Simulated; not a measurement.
# Gd2Zn6Ge3, a composed functional: a self-consistent calculation at fixed positions

Program: an electronic-structure code (development build), plane waves with its own PAW datasets. The cell matches entry 1533566 of the Crystallography Open Database, at 1.028 times its volume per atom.

## Input

Lengths are in Å, energies in eV and positions fractional. Keys for the starting density, mixing and convergence are left out.

```yaml
crystal:
  lattice:
    - [3.832609, 6.638273, 0.0]
    - [-3.832609, 6.638273, 0.0]
    - [0.0, 0.0, 4.067343]
  atoms:
    - { symbol: Gd, position: [0.3333, 0.3334, 0.0] }
    - { symbol: Gd, position: [0.6667, 0.6666, 0.0] }
    - { symbol: Zn, position: [0.7128, 0.2872, 0.5] }
    - { symbol: Zn, position: [0.2872, 0.0, 0.5] }
    - { symbol: Zn, position: [0.0, 0.7128, 0.5] }
    - { symbol: Ge, position: [0.3871, 0.6129, 0.5] }
    - { symbol: Ge, position: [0.6129, 0.0, 0.5] }
    - { symbol: Ge, position: [0.0, 0.3871, 0.5] }
    - { symbol: Zn, position: [0.1916, 0.8084, 0.0] }
    - { symbol: Zn, position: [0.8084, 0.0, 0.0] }
    - { symbol: Zn, position: [0.0, 0.1916, 0.0] }
kpoints:
  mp_grid: { grid: [3, 3, 5], shift: [0.0, 0.0, 0.0] }
magnetization:
  spin_polarized: false
scf:
  occupations: { method: fermi_dirac }
  lower_state_search: "off"
hamiltonian:
  pseudopotentials: { kind: paw }
  xc:
    exchange: { pbe: { weight: 1.0, kappa: 1.03, mu: 0.1748 } }
    correlation: pbesol
basis:
  ecutwfc: 420
```

## Result

- Free energy: -51259.8567 eV per cell, -4659.9870 eV per atom (its zero depends on the PAW datasets)
- Energy extrapolated to zero smearing: -51258.9778 eV per cell
- Valence electrons: 150
- k-points at the start of the run: 12
- Spin: not polarised

Electrons near each atom are the smooth valence density's integral over a sphere (radii in Å: Gd 1.40, Zn 1.40, Ge 1.40). The spheres may overlap, only waves up to 11 Å⁻¹ are summed, and the values aren't ionic charges.

| Atom | Electrons |
|---|---|
| Gd 1 | 15.87 |
| Gd 2 | 15.87 |
| Zn 3 | 11.27 |
| Zn 4 | 11.27 |
| Zn 5 | 11.27 |
| Ge 6 | 13.12 |
| Ge 7 | 13.12 |
| Ge 8 | 13.12 |
| Zn 9 | 11.44 |
| Zn 10 | 11.44 |
| Zn 11 | 11.44 |

Long-wave Fourier components of the smooth valence density, as its integral over the cell times exp(-iG·r), in electrons:

| h k l | d, Å | Re | Im |
|---|---|---|---|
| 0 1 0 | 6.638 | 2.43 | 0.00 |
| 1 1 0 | 6.638 | 2.44 | 0.00 |
| 1 0 0 | 6.638 | 2.44 | 0.00 |
| 0 0 1 | 4.067 | -7.64 | 0.00 |
| 1 2 0 | 3.833 | -2.91 | 13.8 |
| 1 -1 0 | 3.833 | -2.91 | 13.8 |
| 2 1 0 | 3.833 | -2.91 | -13.8 |
| 0 1 1 | 3.468 | 4.45 | 0.00 |
| 0 1 -1 | 3.468 | 4.45 | 0.00 |
| 1 0 1 | 3.468 | 4.46 | 0.00 |
| 1 0 -1 | 3.468 | 4.46 | 0.00 |
| 1 1 1 | 3.468 | 4.46 | 0.00 |
| 1 1 -1 | 3.468 | 4.46 | 0.00 |
| 0 2 0 | 3.319 | -9.31 | 0.00 |

This state isn't known to be the ground state.
